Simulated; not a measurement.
# PtO6, PBE: a self-consistent calculation at fixed positions

Program: an electronic-structure code (development build), plane waves with its own PAW datasets. The system is an isolated atom, molecule or cluster in a periodic box.

## Input

Lengths are in Å, energies in eV and positions fractional. Keys for the starting density, mixing and convergence are left out.

```yaml
crystal:
  lattice:
    - [13.282624, 0.0, 0.0]
    - [0.0, 13.068659, 0.0]
    - [0.0, 0.0, 12.951409]
  atoms:
    - { symbol: Pt, position: [0.501134568, 0.499914762, 0.497126128] }
    - { symbol: O, position: [0.399327193, 0.554667153, 0.54190273] }
    - { symbol: O, position: [0.436177183, 0.446438189, 0.409539459] }
    - { symbol: O, position: [0.600672807, 0.439965241, 0.467488257] }
    - { symbol: O, position: [0.56340873, 0.559670007, 0.590460541] }
    - { symbol: O, position: [0.478189563, 0.405865131, 0.583828593] }
    - { symbol: O, position: [0.524039465, 0.594134869, 0.425738833] }
kpoints:
  mp_grid: { grid: [1, 1, 1], shift: [0.0, 0.0, 0.0] }
magnetization:
  spin_polarized: false
scf:
  occupations: { method: fermi_dirac }
  lower_state_search: "off"
hamiltonian:
  pseudopotentials: { kind: paw }
  xc: pbe
basis:
  ecutwfc: 420
```

## Result

- Free energy: -15896.8941 eV per cell, -2270.9849 eV per atom (its zero depends on the PAW datasets)
- Energy extrapolated to zero smearing: -15896.7034 eV per cell
- Valence electrons: 54
- k-points at the start of the run: 1
- Spin: not polarised

Electrons near each atom are the smooth valence density's integral over a sphere (radii in Å: Pt 1.40, O 0.95). The spheres may overlap, only waves up to 11 Å⁻¹ are summed, and the values aren't ionic charges.

| Atom | Electrons |
|---|---|
| Pt 1 | 22.91 |
| O 2 | 5.81 |
| O 3 | 5.93 |
| O 4 | 5.94 |
| O 5 | 5.77 |
| O 6 | 5.70 |
| O 7 | 5.98 |

Long-wave Fourier components of the smooth valence density, as its integral over the cell times exp(-iG·r), in electrons:

| h k l | d, Å | Re | Im |
|---|---|---|---|
| 1 0 0 | 13.283 | -49.4 | 0.18 |
| 0 1 0 | 13.069 | -49.2 | 0.01 |
| 0 0 1 | 12.951 | -49.0 | 0.42 |
| 1 1 0 | 9.316 | 44.9 | -0.11 |
| 1 -1 0 | 9.316 | 45.1 | -0.05 |
| 1 0 1 | 9.273 | 44.8 | -0.59 |
| 1 0 -1 | 9.273 | 44.9 | 0.11 |
| 0 1 1 | 9.199 | 44.7 | -0.36 |
| 0 1 -1 | 9.199 | 44.8 | 0.26 |
| 1 1 1 | 7.563 | -41.3 | 0.47 |
| 1 1 -1 | 7.563 | -41.0 | -0.02 |
| 1 -1 1 | 7.563 | -40.3 | 0.31 |
| 1 -1 -1 | 7.563 | -41.1 | -0.17 |
| 2 0 0 | 6.641 | 37.5 | -0.34 |

This state isn't known to be the ground state.
